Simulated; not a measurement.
# H4O4Co2C4, revPBE +U: a self-consistent calculation at fixed positions

Program: an electronic-structure code (development build), plane waves with its own PAW datasets. The cell is a known structure type with other elements put in, at an estimated volume. It was generated, and needn't be a real material.

## Input

Lengths are in Å, energies in eV and positions fractional. Keys for the starting density, mixing and convergence are left out.

```yaml
crystal:
  lattice:
    - [2.60685478, 4.51520178, 0.0]
    - [-1.30342739, 2.25760089, 0.0]
    - [0.0, 0.0, 27.66426415]
  atoms:
    - { symbol: H, position: [0.333335, 0.66666, 0.38513] }
    - { symbol: H, position: [0.833335, 0.66666, 0.38513] }
    - { symbol: O, position: [0.333335, 0.66666, 0.41812] }
    - { symbol: O, position: [0.833335, 0.66666, 0.41812] }
    - { symbol: Co, position: [0.0, 0.0, 0.45845] }
    - { symbol: Co, position: [0.5, 0.0, 0.45845] }
    - { symbol: O, position: [0.166665, 0.33334, 0.49822] }
    - { symbol: O, position: [0.666665, 0.33334, 0.49822] }
    - { symbol: H, position: [0.166665, 0.33334, 0.53131] }
    - { symbol: H, position: [0.666665, 0.33334, 0.53131] }
    - { symbol: C, position: [0.0, 0.0, 0.61768] }
    - { symbol: C, position: [0.5, 0.0, 0.61768] }
    - { symbol: C, position: [0.166665, 0.33334, 0.61769] }
    - { symbol: C, position: [0.666665, 0.33334, 0.61769] }
  symmetry: { detect: false, time_reversal: true }
kpoints:
  mp_grid: { grid: [4, 8, 1], shift: [0.5, 0.0, 0.0] }
magnetization:
  spin_polarized: true
scf:
  occupations: { method: fermi_dirac }
  lower_state_search: "off"
hamiltonian:
  pseudopotentials: { kind: paw }
  xc: revpbe
  hubbard:
    projectors: all-electron-ortho-atomic
    sites: [{ species: Co, l: d, u_eff: 6.8 }]
basis:
  ecutwfc: 420
```

## Result

- Free energy: -13593.3437 eV per cell, -970.9531 eV per atom (its zero depends on the PAW datasets)
- Energy extrapolated to zero smearing: -13593.3209 eV per cell
- Valence electrons: 78
- k-points at the start of the run: 16
- Spin: collinear
- Total spin moment of the cell: about 5.8 μB

Electrons near each atom are the smooth valence density's integral over a sphere (radii in Å: H 0.66, O 0.95, Co 1.39, C 1.06). The spheres may overlap, only waves up to 11 Å⁻¹ are summed, and the values aren't ionic charges. The spin moments are the program's own, from other spheres that don't overlap.

| Atom | Electrons | Spin moment, μB |
|---|---|---|
| H 1 | 1.22 | 0.00 |
| H 2 | 1.22 | 0.00 |
| O 3 | 6.13 | 0.04 |
| O 4 | 6.13 | 0.04 |
| Co 5 | 18.52 | 2.44 |
| Co 6 | 18.52 | 2.44 |
| O 7 | 6.14 | 0.05 |
| O 8 | 6.14 | 0.05 |
| H 9 | 1.21 | 0.00 |
| H 10 | 1.21 | 0.00 |
| C 11 | 4.39 | 0.00 |
| C 12 | 4.39 | 0.00 |
| C 13 | 4.39 | 0.00 |
| C 14 | 4.39 | 0.00 |

Long-wave Fourier components of the smooth valence density, as its integral over the cell times exp(-iG·r), in electrons:

| h k l | d, Å | Re | Im |
|---|---|---|---|
| 0 0 1 | 27.664 | -70.3 | -4.94 |
| 0 0 2 | 13.832 | 50.4 | 12.8 |
| 0 0 3 | 9.221 | -26.7 | -23.7 |
| 0 0 4 | 6.916 | 7.54 | 34.8 |
| 0 0 5 | 5.533 | 2.23 | -41.2 |
| 0 0 6 | 4.611 | -3.32 | 39.8 |
| 0 0 7 | 3.952 | 0.24 | -30.7 |
| 0 0 8 | 3.458 | 1.96 | 17.6 |
| 0 0 9 | 3.074 | -0.51 | -5.31 |
| 0 0 10 | 2.766 | -4.20 | -2.36 |
| 0 0 11 | 2.515 | 9.65 | 4.51 |
| 0 0 12 | 2.305 | -13.2 | -2.95 |
| 0 1 0 | 2.258 | 14.8 | -2.74 |
| 2 0 0 | 2.258 | 14.8 | -2.76 |

This state isn't known to be the ground state.
